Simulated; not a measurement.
# LiBi2F6Ga, PBE: a self-consistent calculation at fixed positions

Program: an electronic-structure code (development build), plane waves with its own PAW datasets. The cell is a known structure type with other elements put in, then strained and with its atoms displaced. It was generated, and needn't be a real material.

## Input

Lengths are in Å, energies in eV and positions fractional. Keys for the starting density, mixing and convergence are left out.

```yaml
crystal:
  lattice:
    - [2.607867, 4.990764, 0.177491]
    - [-3.013586, 5.225006, 0.2289]
    - [-0.041841, 0.190963, 4.705994]
  atoms:
    - { symbol: Li, position: [0.980208, 0.006831, 0.502281] }
    - { symbol: Bi, position: [0.33145, 0.322863, 0.278854] }
    - { symbol: Bi, position: [0.661665, 0.68081, 0.726733] }
    - { symbol: F, position: [0.151963, 0.115367, 0.753381] }
    - { symbol: F, position: [0.71701, 0.136827, 0.768457] }
    - { symbol: F, position: [0.160616, 0.710741, 0.774383] }
    - { symbol: F, position: [0.26601, 0.86794, 0.23171] }
    - { symbol: F, position: [0.8664, 0.850041, 0.245086] }
    - { symbol: F, position: [0.868626, 0.274678, 0.233675] }
    - { symbol: Ga, position: [0.975991, 0.998864, 0.00903] }
kpoints:
  mp_grid: { grid: [4, 4, 4], shift: [0.5, 0.0, 0.0] }
magnetization:
  spin_polarized: false
scf:
  occupations: { method: fermi_dirac }
  lower_state_search: "off"
hamiltonian:
  pseudopotentials: { kind: paw }
  xc: pbe
basis:
  ecutwfc: 420
```

## Result

- Free energy: -33629.7484 eV per cell, -3362.9748 eV per atom (its zero depends on the PAW datasets)
- Energy extrapolated to zero smearing: -33629.6768 eV per cell
- Valence electrons: 88
- k-points at the start of the run: 32
- Spin: not polarised

Electrons near each atom are the smooth valence density's integral over a sphere (radii in Å: Li 1.40, Bi 1.40, F 0.96, Ga 1.40). The spheres may overlap, only waves up to 11 Å⁻¹ are summed, and the values aren't ionic charges.

| Atom | Electrons |
|---|---|
| Li 1 | 5.33 |
| Bi 2 | 12.54 |
| Bi 3 | 12.52 |
| F 4 | 6.77 |
| F 5 | 6.85 |
| F 6 | 6.75 |
| F 7 | 6.81 |
| F 8 | 6.85 |
| F 9 | 6.76 |
| Ga 10 | 15.40 |

Long-wave Fourier components of the smooth valence density, as its integral over the cell times exp(-iG·r), in electrons:

| h k l | d, Å | Re | Im |
|---|---|---|---|
| 0 1 0 | 5.085 | 18.1 | 0.78 |
| 1 1 0 | 5.083 | 15.0 | 1.57 |
| 1 0 0 | 4.751 | 15.4 | 0.34 |
| 0 0 1 | 4.694 | 8.20 | -0.56 |
| 1 1 1 | 3.593 | 20.0 | 1.60 |
| 0 1 1 | 3.542 | -0.48 | 0.68 |
| 1 0 1 | 3.383 | 1.62 | -1.62 |
| 0 1 -1 | 3.364 | 19.0 | 0.80 |
| 1 1 -1 | 3.320 | 2.56 | 1.15 |
| 1 0 -1 | 3.297 | 17.3 | 3.94 |
| 1 2 0 | 3.009 | 18.7 | 0.33 |
| 1 -1 0 | 2.804 | 17.0 | 0.97 |
| 2 1 0 | 2.802 | 16.9 | 1.23 |
| 1 2 1 | 2.627 | 6.30 | 1.87 |

This state isn't known to be the ground state.
